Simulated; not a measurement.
# Os2Sb4, PBE: a self-consistent calculation at fixed positions

Program: an electronic-structure code (development build), plane waves with its own PAW datasets. The cell is a known structure type with other elements put in, at an estimated volume. It was generated, and needn't be a real material.

## Input

Lengths are in Å, energies in eV and positions fractional. Keys for the starting density, mixing and convergence are left out.

```yaml
crystal:
  lattice:
    - [5.86256, 0.0, 0.0]
    - [0.0, 6.696195, 0.0]
    - [0.0, 0.0, 3.247025]
  atoms:
    - { symbol: Os, position: [0.0, 0.0, 0.0] }
    - { symbol: Os, position: [0.5, 0.5, 0.5] }
    - { symbol: Sb, position: [0.17067, 0.36607, 0.0] }
    - { symbol: Sb, position: [0.82933, 0.63393, 0.0] }
    - { symbol: Sb, position: [0.67067, 0.13393, 0.5] }
    - { symbol: Sb, position: [0.32933, 0.86607, 0.5] }
kpoints:
  mp_grid: { grid: [3, 3, 6], shift: [0.0, 0.5, 0.0] }
magnetization:
  spin_polarized: false
scf:
  occupations: { method: methfessel_paxton, width: 0.019 }
  lower_state_search: "off"
hamiltonian:
  pseudopotentials: { kind: paw }
  xc: pbe
basis:
  ecutwfc: 420
```

## Result

- Free energy: -48706.6494 eV per cell, -8117.7749 eV per atom (its zero depends on the PAW datasets)
- Energy extrapolated to zero smearing: -48706.6494 eV per cell
- Valence electrons: 92
- k-points at the start of the run: 16
- Spin: not polarised

Electrons near each atom are the smooth valence density's integral over a sphere (radii in Å: Os 1.40, Sb 1.40). The spheres may overlap, only waves up to 11 Å⁻¹ are summed, and the values aren't ionic charges.

| Atom | Electrons |
|---|---|
| Os 1 | 14.95 |
| Os 2 | 14.95 |
| Sb 3 | 13.32 |
| Sb 4 | 13.32 |
| Sb 5 | 13.32 |
| Sb 6 | 13.32 |

Long-wave Fourier components of the smooth valence density, as its integral over the cell times exp(-iG·r), in electrons:

| h k l | d, Å | Re | Im |
|---|---|---|---|
| 1 1 0 | 4.411 | 9.92 | 0.00 |
| 1 -1 0 | 4.411 | 9.92 | 0.00 |
| 0 2 0 | 3.348 | 15.8 | 0.00 |
| 2 0 0 | 2.931 | -1.19 | 0.00 |
| 0 1 1 | 2.922 | -5.38 | 0.00 |
| 0 1 -1 | 2.922 | -5.38 | 0.00 |
| 1 2 0 | 2.907 | 29.9 | 0.00 |
| 1 -2 0 | 2.907 | -29.9 | 0.00 |
| 1 0 1 | 2.841 | 33.6 | 0.00 |
| 1 0 -1 | 2.841 | 33.6 | 0.00 |
| 2 1 0 | 2.685 | -20.2 | 0.00 |
| 2 -1 0 | 2.685 | 20.2 | 0.00 |
| 1 1 1 | 2.615 | -20.5 | 0.00 |
| 1 1 -1 | 2.615 | -20.5 | 0.00 |

This state isn't known to be the ground state.
